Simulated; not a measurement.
# HoBaNi2O5, BLYP: a self-consistent calculation at fixed positions

Program: an electronic-structure code (development build), plane waves with its own PAW datasets. The cell is a known structure type with other elements put in, at an estimated volume. It was generated, and needn't be a real material.

## Input

Lengths are in Å, energies in eV and positions fractional. Keys for the starting density, mixing and convergence are left out.

```yaml
crystal:
  lattice:
    - [3.880766, 0.0, 0.0]
    - [0.0, 3.876237, 0.0]
    - [0.0, 0.0, 7.476084]
  atoms:
    - { symbol: Ho, position: [0.0, 0.0, 0.5] }
    - { symbol: Ba, position: [0.0, 0.0, 0.0] }
    - { symbol: Ni, position: [0.5, 0.5, 0.2634] }
    - { symbol: Ni, position: [0.5, 0.5, 0.7366] }
    - { symbol: O, position: [0.5, 0.5, 0.0] }
    - { symbol: O, position: [0.5, 0.0, 0.3153] }
    - { symbol: O, position: [0.5, 0.0, 0.6847] }
    - { symbol: O, position: [0.0, 0.5, 0.3121] }
    - { symbol: O, position: [0.0, 0.5, 0.6879] }
kpoints:
  mp_grid: { grid: [5, 5, 3], shift: [0.5, 0.5, 0.0] }
magnetization:
  spin_polarized: false
scf:
  occupations: { method: fermi_dirac, width: 0.0386 }
  lower_state_search: "off"
hamiltonian:
  pseudopotentials: { kind: paw }
  xc: blyp
basis:
  ecutwfc: 420
```

## Result

- Free energy: -31856.0846 eV per cell, -3539.5650 eV per atom (its zero depends on the PAW datasets)
- Energy extrapolated to zero smearing: -31856.0291 eV per cell
- Valence electrons: 97
- k-points at the start of the run: 18
- Spin: not polarised

Electrons near each atom are the smooth valence density's integral over a sphere (radii in Å: Ho 1.40, Ba 1.40, Ni 1.38, O 0.95). The spheres may overlap, only waves up to 11 Å⁻¹ are summed, and the values aren't ionic charges.

| Atom | Electrons |
|---|---|
| Ho 1 | 19.00 |
| Ba 2 | 7.38 |
| Ni 3 | 18.05 |
| Ni 4 | 18.05 |
| O 5 | 5.67 |
| O 6 | 5.66 |
| O 7 | 5.66 |
| O 8 | 5.67 |
| O 9 | 5.67 |

Long-wave Fourier components of the smooth valence density, as its integral over the cell times exp(-iG·r), in electrons:

| h k l | d, Å | Re | Im |
|---|---|---|---|
| 0 0 1 | 7.476 | -17.1 | 0.00 |
| 1 0 0 | 3.881 | -14.1 | 0.00 |
| 0 1 0 | 3.876 | -14.1 | 0.00 |
| 0 0 2 | 3.738 | -17.7 | 0.00 |
| 1 0 1 | 3.444 | -12.8 | 0.00 |
| 1 0 -1 | 3.444 | -12.8 | 0.00 |
| 0 1 1 | 3.441 | -13.1 | 0.00 |
| 0 1 -1 | 3.441 | -13.1 | 0.00 |
| 1 1 0 | 2.743 | 28.7 | 0.00 |
| 1 -1 0 | 2.743 | 28.7 | 0.00 |
| 1 0 2 | 2.692 | 36.0 | 0.00 |
| 1 0 -2 | 2.692 | 36.0 | 0.00 |
| 0 1 2 | 2.691 | 36.5 | 0.00 |
| 0 1 -2 | 2.691 | 36.5 | 0.00 |

This state isn't known to be the ground state.
